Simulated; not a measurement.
# PdRb2Se6, a composed functional: a self-consistent calculation at fixed positions

Program: an electronic-structure code (development build), plane waves with its own PAW datasets. The cell is a known structure type with other elements put in, at an estimated volume. It was generated, and needn't be a real material.

## Input

Lengths are in Å, energies in eV and positions fractional. Keys for the starting density, mixing and convergence are left out.

```yaml
crystal:
  lattice:
    - [0.0, 4.952055, 4.952055]
    - [4.952055, 0.0, 4.952055]
    - [4.952055, 4.952055, 0.0]
  atoms:
    - { symbol: Pd, position: [0.0, 0.0, 0.0] }
    - { symbol: Rb, position: [0.25, 0.25, 0.25] }
    - { symbol: Rb, position: [0.75, 0.75, 0.75] }
    - { symbol: Se, position: [0.76, 0.24, 0.24] }
    - { symbol: Se, position: [0.24, 0.76, 0.24] }
    - { symbol: Se, position: [0.24, 0.76, 0.76] }
    - { symbol: Se, position: [0.76, 0.24, 0.76] }
    - { symbol: Se, position: [0.24, 0.24, 0.76] }
    - { symbol: Se, position: [0.76, 0.76, 0.24] }
kpoints:
  mp_grid: { grid: [3, 3, 3], shift: [0.0, 0.0, 0.0] }
magnetization:
  spin_polarized: false
scf:
  occupations: { method: gaussian, width: 0.1587 }
  lower_state_search: "off"
hamiltonian:
  pseudopotentials: { kind: paw }
  xc: { exchange: { b88: 0.84, pbe: 0.16 }, correlation: pbesol }
basis:
  ecutwfc: 420
```

## Result

- Free energy: -46476.6454 eV per cell, -5164.0717 eV per atom (its zero depends on the PAW datasets)
- Energy extrapolated to zero smearing: -46476.5727 eV per cell
- Valence electrons: 132
- k-points at the start of the run: 4
- Spin: not polarised

Electrons near each atom are the smooth valence density's integral over a sphere (radii in Å: Pd 1.40, Rb 1.40, Se 1.40). The spheres may overlap, only waves up to 11 Å⁻¹ are summed, and the values aren't ionic charges.

| Atom | Electrons |
|---|---|
| Pd 1 | 17.81 |
| Rb 2 | 7.49 |
| Rb 3 | 7.49 |
| Se 4 | 14.88 |
| Se 5 | 14.88 |
| Se 6 | 14.88 |
| Se 7 | 14.88 |
| Se 8 | 14.88 |
| Se 9 | 14.88 |

Long-wave Fourier components of the smooth valence density, as its integral over the cell times exp(-iG·r), in electrons:

| h k l | d, Å | Re | Im |
|---|---|---|---|
| 0 0 1 | 5.718 | 21.0 | 0.00 |
| 0 1 0 | 5.718 | 21.0 | 0.00 |
| 1 0 0 | 5.718 | 21.0 | 0.00 |
| 1 1 1 | 5.718 | 21.0 | 0.00 |
| 0 1 1 | 4.952 | 29.5 | 0.00 |
| 1 0 1 | 4.952 | 29.5 | 0.00 |
| 1 1 0 | 4.952 | 29.5 | 0.00 |
| 1 2 1 | 3.502 | -0.70 | 0.00 |
| 2 1 1 | 3.502 | -0.70 | 0.00 |
| 0 1 -1 | 3.502 | -0.70 | 0.00 |
| 1 0 -1 | 3.502 | -0.70 | 0.00 |
| 1 1 2 | 3.502 | -0.70 | 0.00 |
| 1 -1 0 | 3.502 | -0.70 | 0.00 |
| 1 2 2 | 2.986 | 10.2 | 0.00 |

This state isn't known to be the ground state.
